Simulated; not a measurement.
# Tm2Li2S4, r2SCAN: a self-consistent calculation at fixed positions

Program: an electronic-structure code (development build), plane waves with its own PAW datasets. The cell is a known structure type with other elements put in, at an estimated volume. It was generated, and needn't be a real material.

## Input

Lengths are in Å, energies in eV and positions fractional. Keys for the starting density, mixing and convergence are left out.

```yaml
crystal:
  lattice:
    - [1.89523722, 3.28264939, 0.0]
    - [-3.79047444, 4.37686585, 6.33819118]
    - [1.89523722, 1.09421646, 6.33819118]
  atoms:
    - { symbol: Tm, position: [0.25, 0.25, 0.25] }
    - { symbol: Tm, position: [0.75, 0.75, 0.75] }
    - { symbol: Li, position: [0.0, 0.0, 0.0] }
    - { symbol: Li, position: [0.5, 0.5, 0.5] }
    - { symbol: S, position: [0.1361, 0.6213, 0.1065] }
    - { symbol: S, position: [0.6361, 0.1213, 0.6065] }
    - { symbol: S, position: [0.3639, 0.8787, 0.3935] }
    - { symbol: S, position: [0.8639, 0.3787, 0.8935] }
kpoints:
  mp_grid: { grid: [5, 3, 4], shift: [0.0, 0.0, 0.5] }
magnetization:
  spin_polarized: true
scf:
  occupations: { method: fermi_dirac }
hamiltonian:
  pseudopotentials: { kind: paw }
  xc: r2scan
basis:
  ecutwfc: 500
```

## Result

- Free energy: -29895.1793 eV per cell, -3736.8974 eV per atom (its zero depends on the PAW datasets)
- Energy extrapolated to zero smearing: -29895.1730 eV per cell
- Valence electrons: 76
- k-points at the start of the run: 30 (the crystal's symmetry wasn't imposed)
- Spin: collinear
- Total spin moment of the cell: about 0.0 μB

Electrons near each atom are the smooth valence density's integral over a sphere (radii in Å: Tm 1.40, Li 1.40, S 1.32). The spheres may overlap, only waves up to 11 Å⁻¹ are summed, and the values aren't ionic charges. The spin moments are the program's own, from other spheres that don't overlap.

| Atom | Electrons | Spin moment, μB |
|---|---|---|
| Tm 1 | 20.89 | -1.88 |
| Tm 2 | 20.89 | 1.88 |
| Li 3 | 2.44 | 0.00 |
| Li 4 | 2.44 | 0.00 |
| S 5 | 5.51 | 0.01 |
| S 6 | 5.51 | -0.01 |
| S 7 | 5.51 | 0.01 |
| S 8 | 5.51 | -0.01 |

Long-wave Fourier components of the smooth valence density, as its integral over the cell times exp(-iG·r), in electrons:

| h k l | d, Å | Re | Im |
|---|---|---|---|
| 0 1 1 | 6.338 | -38.9 | 0.00 |
| 1 1 0 | 3.235 | -28.2 | 0.00 |
| 1 0 1 | 3.235 | -28.2 | 0.00 |
| 0 2 0 | 3.235 | -28.2 | 0.00 |
| 0 2 2 | 3.169 | 24.6 | 0.00 |
| 1 2 1 | 3.103 | 24.1 | 0.00 |
| 0 1 -1 | 3.103 | 24.1 | 0.00 |
| 1 -1 0 | 3.103 | 24.1 | 0.00 |
| 1 0 -1 | 2.701 | 41.3 | 0.00 |
| 0 3 1 | 2.701 | 41.3 | 0.00 |
| 1 1 2 | 2.701 | 41.3 | 0.00 |
| 1 3 2 | 2.485 | -22.6 | 0.00 |
| 1 -2 -1 | 2.485 | -22.6 | 0.00 |
| 0 0 2 | 2.485 | -22.5 | 0.00 |

This state isn't known to be the ground state. An open f shell has many self-consistent states, and a run often ends in a higher one.
